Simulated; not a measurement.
# Ni3Fe3Si4Pt4, PBE: a self-consistent calculation at fixed positions

Program: an electronic-structure code (development build), plane waves with its own PAW datasets. The cell is a stack of two films. It was generated, and needn't be a real material.

## Input

Lengths are in Å, energies in eV and positions fractional. Keys for the starting density, mixing and convergence are left out.

```yaml
crystal:
  lattice:
    - [6.217574, 0.001505, 0.008313]
    - [-0.000788, -3.334543, -0.045996]
    - [0.014067, 0.148581, 10.724148]
  atoms:
    - { symbol: Ni, position: [0.76203, 0.646386, 0.022031] }
    - { symbol: Ni, position: [0.172617, 0.699531, 0.139577] }
    - { symbol: Ni, position: [0.564265, 0.666766, 0.251667] }
    - { symbol: Fe, position: [0.469845, 0.151189, 0.073371] }
    - { symbol: Fe, position: [0.85844, 0.082691, 0.215418] }
    - { symbol: Fe, position: [0.269654, 0.101478, 0.328586] }
    - { symbol: Si, position: [0.890526, 0.817026, 0.42354] }
    - { symbol: Si, position: [0.712654, 0.282787, 0.811805] }
    - { symbol: Si, position: [0.369533, 0.367093, 0.521419] }
    - { symbol: Si, position: [0.219984, 0.816245, 0.729942] }
    - { symbol: Pt, position: [0.482724, 0.845032, 0.908875] }
    - { symbol: Pt, position: [0.103575, 0.318291, 0.911038] }
    - { symbol: Pt, position: [0.969422, 0.30366, 0.61161] }
    - { symbol: Pt, position: [0.612803, 0.806223, 0.624677] }
kpoints:
  mp_grid: { grid: [3, 5, 2], shift: [0.5, 0.5, 0.5] }
magnetization:
  spin_polarized: false
scf:
  occupations: { method: gaussian, width: 0.0255 }
  lower_state_search: "off"
hamiltonian:
  pseudopotentials: { kind: paw }
  xc: pbe
basis:
  ecutwfc: 420
```

## Result

- Free energy: -83591.2709 eV per cell, -5970.8051 eV per atom (its zero depends on the PAW datasets)
- Energy extrapolated to zero smearing: -83591.2677 eV per cell
- Valence electrons: 190
- k-points at the start of the run: 15
- Spin: not polarised

Electrons near each atom are the smooth valence density's integral over a sphere (radii in Å: Ni 1.38, Fe 1.40, Si 1.40, Pt 1.40). The spheres may overlap, only waves up to 11 Å⁻¹ are summed, and the values aren't ionic charges.

| Atom | Electrons |
|---|---|
| Ni 1 | 17.83 |
| Ni 2 | 17.42 |
| Ni 3 | 17.51 |
| Fe 4 | 16.41 |
| Fe 5 | 15.47 |
| Fe 6 | 15.46 |
| Si 7 | 3.05 |
| Si 8 | 3.56 |
| Si 9 | 3.36 |
| Si 10 | 3.33 |
| Pt 11 | 17.67 |
| Pt 12 | 16.88 |
| Pt 13 | 17.02 |
| Pt 14 | 17.09 |

Long-wave Fourier components of the smooth valence density, as its integral over the cell times exp(-iG·r), in electrons:

| h k l | d, Å | Re | Im |
|---|---|---|---|
| 0 0 1 | 10.721 | 36.2 | -21.7 |
| 1 0 0 | 6.218 | -12.7 | 4.26 |
| 1 0 1 | 5.385 | -16.5 | 3.32 |
| 1 0 -1 | 5.372 | -2.27 | -9.63 |
| 0 0 2 | 5.361 | -0.58 | -25.6 |
| 1 0 2 | 4.065 | 21.1 | -2.67 |
| 1 0 -2 | 4.055 | -20.4 | 9.99 |
| 0 0 3 | 3.574 | 17.7 | 41.7 |
| 0 1 0 | 3.334 | 8.95 | 13.2 |
| 0 1 -1 | 3.208 | -13.7 | 20.8 |
| 0 1 1 | 3.159 | 2.51 | 3.23 |
| 2 0 0 | 3.109 | 9.40 | -14.9 |
| 1 0 3 | 3.102 | -24.7 | 13.3 |
| 1 0 -3 | 3.095 | 1.01 | 11.6 |

This state isn't known to be the ground state.
